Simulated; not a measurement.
# Bi2Au4, a composed functional: a self-consistent calculation at fixed positions

Program: an electronic-structure code (development build), plane waves with its own PAW datasets. The cell is strained, with displaced atoms. It was generated, and needn't be a real material.

## Input

Lengths are in Å, energies in eV and positions fractional. Keys for the starting density, mixing and convergence are left out.

```yaml
crystal:
  lattice:
    - [0.04382, 3.977399, 3.897067]
    - [3.988521, 0.058601, 3.882286]
    - [3.986283, 3.960381, 0.060838]
  atoms:
    - { symbol: Bi, position: [0.052287, 0.998464, 0.948383] }
    - { symbol: Bi, position: [0.309353, 0.229732, 0.184695] }
    - { symbol: Au, position: [0.673484, 0.629528, 0.596491] }
    - { symbol: Au, position: [0.055088, 0.617777, 0.644595] }
    - { symbol: Au, position: [0.647829, 0.643547, 0.089427] }
    - { symbol: Au, position: [0.644468, 0.119018, 0.625355] }
kpoints:
  mp_grid: { grid: [2, 2, 2], shift: [0, 0, 0] }
magnetization:
  spin_polarized: false
scf:
  occupations: { method: fermi_dirac, width: 0.1226 }
hamiltonian:
  pseudopotentials: { kind: paw }
  xc:
    exchange: hjs_pbesol
    correlation: pbesol
    exx: { coeff: 0.206, omega: 0.225 }
basis:
  ecutwfc: 420
```

## Result

The hybrid ran on the mesh above. Its free energy and density were then corrected to a 4×4×4 mesh, by adding the change that a PBEsol run showed between the two meshes.

- Free energy: -76711.1170 eV per cell, -12785.1862 eV per atom (its zero depends on the PAW datasets)
- Valence electrons: 106
- k-points at the start of the run: 8
- Spin: not polarised

Electrons near each atom are the smooth valence density's integral over a sphere (radii in Å: Bi 1.40, Au 1.40). The spheres may overlap, only waves up to 11 Å⁻¹ are summed, and the values aren't ionic charges.

| Atom | Electrons |
|---|---|
| Bi 1 | 12.75 |
| Bi 2 | 12.74 |
| Au 3 | 18.24 |
| Au 4 | 18.42 |
| Au 5 | 18.15 |
| Au 6 | 18.07 |

Long-wave Fourier components of the smooth valence density, as its integral over the cell times exp(-iG·r), in electrons:

| h k l | d, Å | Re | Im |
|---|---|---|---|
| 1 1 1 | 4.590 | -7.66 | -14.2 |
| 1 0 0 | 4.523 | -4.83 | 18.8 |
| 0 1 0 | 4.500 | -7.62 | 12.1 |
| 0 0 1 | 4.495 | -5.01 | 16.7 |
| 0 1 1 | 3.965 | -0.12 | -1.73 |
| 1 0 1 | 3.939 | -9.08 | -0.94 |
| 1 1 0 | 3.858 | -13.8 | -1.13 |
| 1 1 2 | 2.809 | 12.8 | 5.59 |
| 2 1 1 | 2.783 | 17.9 | -11.0 |
| 1 2 1 | 2.781 | 13.3 | 7.37 |
| 1 -1 0 | 2.780 | 13.7 | -11.6 |
| 1 0 -1 | 2.749 | 11.7 | -17.5 |
| 0 1 -1 | 2.730 | 13.7 | -1.38 |
| 1 2 2 | 2.402 | 21.0 | -17.6 |

This state isn't known to be the ground state.
